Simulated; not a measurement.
# Cs2WNiO6, PBE: a self-consistent calculation at fixed positions

Program: an electronic-structure code (development build), plane waves with its own PAW datasets. The cell is a known structure type with other elements put in, at an estimated volume. It was generated, and needn't be a real material.

## Input

Lengths are in Å, energies in eV and positions fractional. Keys for the starting density, mixing and convergence are left out.

```yaml
crystal:
  lattice:
    - [0.0, 4.169987, 4.169987]
    - [4.169987, 0.0, 4.169987]
    - [4.169987, 4.169987, 0.0]
  atoms:
    - { symbol: Cs, position: [0.25, 0.25, 0.25] }
    - { symbol: Cs, position: [0.75, 0.75, 0.75] }
    - { symbol: W, position: [0.0, 0.0, 0.0] }
    - { symbol: Ni, position: [0.5, 0.5, 0.5] }
    - { symbol: O, position: [0.753, 0.247, 0.247] }
    - { symbol: O, position: [0.247, 0.753, 0.247] }
    - { symbol: O, position: [0.247, 0.753, 0.753] }
    - { symbol: O, position: [0.753, 0.247, 0.753] }
    - { symbol: O, position: [0.247, 0.247, 0.753] }
    - { symbol: O, position: [0.753, 0.753, 0.247] }
kpoints:
  mp_grid: { grid: [4, 4, 4], shift: [0.0, 0.0, 0.0] }
magnetization:
  spin_polarized: false
scf:
  occupations: { method: methfessel_paxton, width: 0.0141 }
  lower_state_search: "off"
hamiltonian:
  pseudopotentials: { kind: paw }
  xc: pbe
basis:
  ecutwfc: 420
```

## Result

- Free energy: -30967.0120 eV per cell, -3096.7012 eV per atom (its zero depends on the PAW datasets)
- Energy extrapolated to zero smearing: -30967.0114 eV per cell
- Valence electrons: 86
- k-points at the start of the run: 8
- Spin: not polarised

Electrons near each atom are the smooth valence density's integral over a sphere (radii in Å: Cs 1.40, W 1.40, Ni 1.38, O 0.95). The spheres may overlap, only waves up to 11 Å⁻¹ are summed, and the values aren't ionic charges.

| Atom | Electrons |
|---|---|
| Cs 1 | 6.76 |
| Cs 2 | 6.76 |
| W 3 | 12.42 |
| Ni 4 | 17.31 |
| O 5 | 5.55 |
| O 6 | 5.55 |
| O 7 | 5.55 |
| O 8 | 5.55 |
| O 9 | 5.55 |
| O 10 | 5.55 |

Long-wave Fourier components of the smooth valence density, as its integral over the cell times exp(-iG·r), in electrons:

| h k l | d, Å | Re | Im |
|---|---|---|---|
| 0 0 1 | 4.815 | -4.79 | 0.00 |
| 0 1 0 | 4.815 | -4.79 | 0.00 |
| 1 0 0 | 4.815 | -4.79 | 0.00 |
| 1 1 1 | 4.815 | -4.79 | 0.00 |
| 0 1 1 | 4.170 | 24.8 | 0.00 |
| 1 0 1 | 4.170 | 24.8 | 0.00 |
| 1 1 0 | 4.170 | 24.8 | 0.00 |
| 1 2 1 | 2.949 | 17.2 | 0.00 |
| 2 1 1 | 2.949 | 17.2 | 0.00 |
| 0 1 -1 | 2.949 | 17.2 | 0.00 |
| 1 0 -1 | 2.949 | 17.2 | 0.00 |
| 1 1 2 | 2.949 | 17.2 | 0.00 |
| 1 -1 0 | 2.949 | 17.2 | 0.00 |
| 0 1 2 | 2.515 | -6.68 | 0.00 |

This state isn't known to be the ground state.
